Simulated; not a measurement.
# F6MoNa, a composed functional: a self-consistent calculation at fixed positions

Program: an electronic-structure code (development build), plane waves with its own PAW datasets. The cell is a slab in vacuum. It was generated, and needn't be a real material.

## Input

Lengths are in Å, energies in eV and positions fractional. Keys for the starting density, mixing and convergence are left out.

```yaml
crystal:
  lattice:
    - [5.844, 0.0, 0.0]
    - [2.87907, -5.038917, 0.0]
    - [0.0, 0.0, 20.42791601]
  atoms:
    - { symbol: F, position: [0.98222, 0.401282, 0.51616463] }
    - { symbol: F, position: [0.261042, 0.26759, 0.41791462] }
    - { symbol: F, position: [0.26385, 0.840133, 0.41647761] }
    - { symbol: F, position: [0.975896, 0.990791, 0.51563161] }
    - { symbol: F, position: [0.403822, 0.985988, 0.51424885] }
    - { symbol: F, position: [0.829007, 0.270198, 0.41609727] }
    - { symbol: Mo, position: [0.117638, 0.126086, 0.46719196] }
    - { symbol: Na, position: [0.782516, 0.8011, 0.58390273] }
kpoints:
  mp_grid: { grid: [4, 4, 1], shift: [0.0, 0.0, 0.0] }
magnetization:
  spin_polarized: false
scf:
  occupations: { method: fermi_dirac }
  lower_state_search: "off"
hamiltonian:
  pseudopotentials: { kind: paw }
  xc: { exchange: r2scan, correlation: pbe }
efield:
  axis: 3
  dipole_correction: true
basis:
  ecutwfc: 500
```

## Result

- Free energy: -11315.1106 eV per cell, -1414.3888 eV per atom (its zero depends on the PAW datasets)
- Energy extrapolated to zero smearing: -11314.9965 eV per cell
- Valence electrons: 65
- k-points at the start of the run: 10
- Spin: not polarised

Electrons near each atom are the smooth valence density's integral over a sphere (radii in Å: F 0.96, Mo 1.40, Na 1.40). The spheres may overlap, only waves up to 11 Å⁻¹ are summed, and the values aren't ionic charges.

| Atom | Electrons |
|---|---|
| F 1 | 6.93 |
| F 2 | 6.84 |
| F 3 | 6.83 |
| F 4 | 6.93 |
| F 5 | 6.91 |
| F 6 | 6.81 |
| Mo 7 | 15.92 |
| Na 8 | 8.12 |

Long-wave Fourier components of the smooth valence density, as the integral over the cell of the density times exp(-iG·r), in electrons:

| h k l | d, Å | Re | Im |
|---|---|---|---|
| 0 0 1 | 20.428 | -60.0 | -6.92 |
| 0 0 2 | 10.214 | 46.6 | 11.9 |
| 0 0 3 | 6.809 | -29.0 | -13.3 |
| 0 0 4 | 5.107 | 11.7 | 10.8 |
| 1 0 0 | 5.074 | 18.9 | -8.86 |
| 0 1 0 | 5.039 | 19.4 | -10.5 |
| 1 1 0 | 5.037 | -5.60 | -20.4 |
| 1 0 1 | 4.925 | -26.6 | 7.65 |
| 1 0 -1 | 4.925 | -9.55 | 9.70 |
| 0 1 1 | 4.892 | -27.0 | 9.65 |
| 0 1 -1 | 4.892 | -10.0 | 10.8 |
| 1 1 1 | 4.890 | -1.36 | 13.8 |
| 1 1 -1 | 4.890 | 11.9 | 25.4 |
| 1 0 2 | 4.544 | 30.5 | -6.29 |

This state isn't known to be the ground state.
